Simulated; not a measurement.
# I6HfB2, a composed functional: a self-consistent calculation at fixed positions

Program: an electronic-structure code (development build), plane waves with its own PAW datasets. The cell is a known structure type with other elements put in, then strained and with its atoms displaced. It was generated, and needn't be a real material.

## Input

Lengths are in Å, energies in eV and positions fractional. Keys for the starting density, mixing and convergence are left out.

```yaml
crystal:
  lattice:
    - [0.149773, 5.551344, 5.288681]
    - [5.551809, 0.047073, 5.391381]
    - [5.581282, 5.683518, 0.0176]
  atoms:
    - { symbol: I, position: [0.749226, 0.237337, 0.272777] }
    - { symbol: I, position: [0.239798, 0.745057, 0.255974] }
    - { symbol: I, position: [0.253615, 0.752681, 0.735019] }
    - { symbol: I, position: [0.734658, 0.230075, 0.784392] }
    - { symbol: I, position: [0.240209, 0.228079, 0.785402] }
    - { symbol: I, position: [0.779506, 0.758442, 0.262129] }
    - { symbol: Hf, position: [0.959414, 0.016217, 0.998532] }
    - { symbol: B, position: [0.230257, 0.219402, 0.284777] }
    - { symbol: B, position: [0.764554, 0.755614, 0.719448] }
kpoints:
  mp_grid: { grid: [3, 3, 3], shift: [0.0, 0.5, 0.0] }
magnetization:
  spin_polarized: false
scf:
  occupations: { method: fermi_dirac, width: 0.0255 }
  lower_state_search: "off"
hamiltonian:
  pseudopotentials: { kind: paw }
  xc:
    exchange: { pbe: { weight: 1.0, kappa: 1.09, mu: 0.1282 } }
    correlation: pbesol
basis:
  ecutwfc: 420
```

## Result

- Free energy: -60537.8991 eV per cell, -6726.4332 eV per atom (its zero depends on the PAW datasets)
- Energy extrapolated to zero smearing: -60537.8991 eV per cell
- Valence electrons: 134
- k-points at the start of the run: 14
- Spin: not polarised

Electrons near each atom are the smooth valence density's integral over a sphere (radii in Å: I 1.40, Hf 1.40, B 1.15). The spheres may overlap, only waves up to 11 Å⁻¹ are summed, and the values aren't ionic charges.

| Atom | Electrons |
|---|---|
| I 1 | 15.10 |
| I 2 | 15.05 |
| I 3 | 15.07 |
| I 4 | 15.24 |
| I 5 | 15.15 |
| I 6 | 15.29 |
| Hf 7 | 24.41 |
| B 8 | 1.71 |
| B 9 | 1.71 |

Long-wave Fourier components of the smooth valence density, as its integral over the cell times exp(-iG·r), in electrons:

| h k l | d, Å | Re | Im |
|---|---|---|---|
| 1 1 1 | 6.395 | 26.3 | 2.92 |
| 0 0 1 | 6.365 | 23.6 | -0.37 |
| 0 1 0 | 6.328 | 29.4 | -2.00 |
| 1 0 0 | 6.168 | 25.7 | 5.44 |
| 1 0 1 | 5.591 | 45.6 | 0.31 |
| 0 1 1 | 5.489 | 46.6 | -6.99 |
| 1 1 0 | 5.330 | 46.6 | 8.65 |
| 1 1 2 | 3.982 | -2.51 | -1.01 |
| 0 1 -1 | 3.889 | -0.60 | -10.1 |
| 1 2 1 | 3.868 | -0.80 | 6.61 |
| 1 -1 0 | 3.854 | -2.77 | 5.23 |
| 2 1 1 | 3.827 | -1.57 | 10.7 |
| 1 0 -1 | 3.781 | -2.04 | 7.39 |
| 1 0 2 | 3.389 | 10.7 | 5.76 |

This state isn't known to be the ground state.
